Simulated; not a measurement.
# Li2GeSO6, BLYP: a self-consistent calculation at fixed positions

Program: an electronic-structure code (development build), plane waves with its own PAW datasets. The cell is a known structure type with other elements put in, at an estimated volume. It was generated, and needn't be a real material.

## Input

Lengths are in Å, energies in eV and positions fractional. Keys for the starting density, mixing and convergence are left out.

```yaml
crystal:
  lattice:
    - [2.392544, 4.144005, 0.0]
    - [-2.392544, 4.144005, 0.0]
    - [0.0, -2.76267, 4.576607]
  atoms:
    - { symbol: Li, position: [0.30167, 0.30167, 0.90501] }
    - { symbol: Li, position: [0.03233, 0.03233, 0.09699] }
    - { symbol: Ge, position: [0.50701, 0.50701, 0.52103] }
    - { symbol: S, position: [0.82695, 0.82695, 0.48085] }
    - { symbol: O, position: [0.873, 0.617, 0.725] }
    - { symbol: O, position: [0.235, 0.873, 0.725] }
    - { symbol: O, position: [0.617, 0.235, 0.725] }
    - { symbol: O, position: [0.103, 0.455, 0.275] }
    - { symbol: O, position: [0.717, 0.103, 0.275] }
    - { symbol: O, position: [0.455, 0.717, 0.275] }
kpoints:
  mp_grid: { grid: [5, 5, 4], shift: [0.0, 0.0, 0.0] }
magnetization:
  spin_polarized: false
scf:
  occupations: { method: fermi_dirac }
  lower_state_search: "off"
hamiltonian:
  pseudopotentials: { kind: paw }
  xc: blyp
basis:
  ecutwfc: 420
```

## Result

- Free energy: -9035.4858 eV per cell, -903.5486 eV per atom (its zero depends on the PAW datasets)
- Energy extrapolated to zero smearing: -9035.4858 eV per cell
- Valence electrons: 62
- k-points at the start of the run: 51
- Spin: not polarised

Electrons near each atom are the smooth valence density's integral over a sphere (radii in Å: Li 1.40, Ge 1.40, S 1.32, O 0.95). The spheres may overlap, only waves up to 11 Å⁻¹ are summed, and the values aren't ionic charges.

| Atom | Electrons |
|---|---|
| Li 1 | 3.50 |
| Li 2 | 3.57 |
| Ge 3 | 15.48 |
| S 4 | 6.42 |
| O 5 | 5.76 |
| O 6 | 5.76 |
| O 7 | 5.76 |
| O 8 | 5.75 |
| O 9 | 5.75 |
| O 10 | 5.75 |

Long-wave Fourier components of the smooth valence density, as its integral over the cell times exp(-iG·r), in electrons:

| h k l | d, Å | Re | Im |
|---|---|---|---|
| 0 0 1 | 4.577 | -16.2 | 1.06 |
| 0 1 0 | 3.967 | -9.43 | 3.36 |
| 1 0 0 | 3.967 | -9.43 | 3.36 |
| 1 1 -1 | 3.967 | -9.43 | -3.36 |
| 1 1 0 | 3.548 | 10.5 | 4.20 |
| 0 1 -1 | 3.548 | 10.5 | -4.20 |
| 1 0 -1 | 3.548 | 10.5 | -4.20 |
| 0 1 1 | 2.643 | 8.86 | -4.71 |
| 1 0 1 | 2.643 | 8.86 | -4.71 |
| 1 1 -2 | 2.643 | 8.86 | 4.71 |
| 1 2 -1 | 2.393 | 2.31 | 0.08 |
| 2 1 -1 | 2.393 | 2.31 | -0.08 |
| 1 -1 0 | 2.393 | 2.31 | 0.08 |
| 0 1 -2 | 2.289 | -7.19 | -0.74 |

This state isn't known to be the ground state.
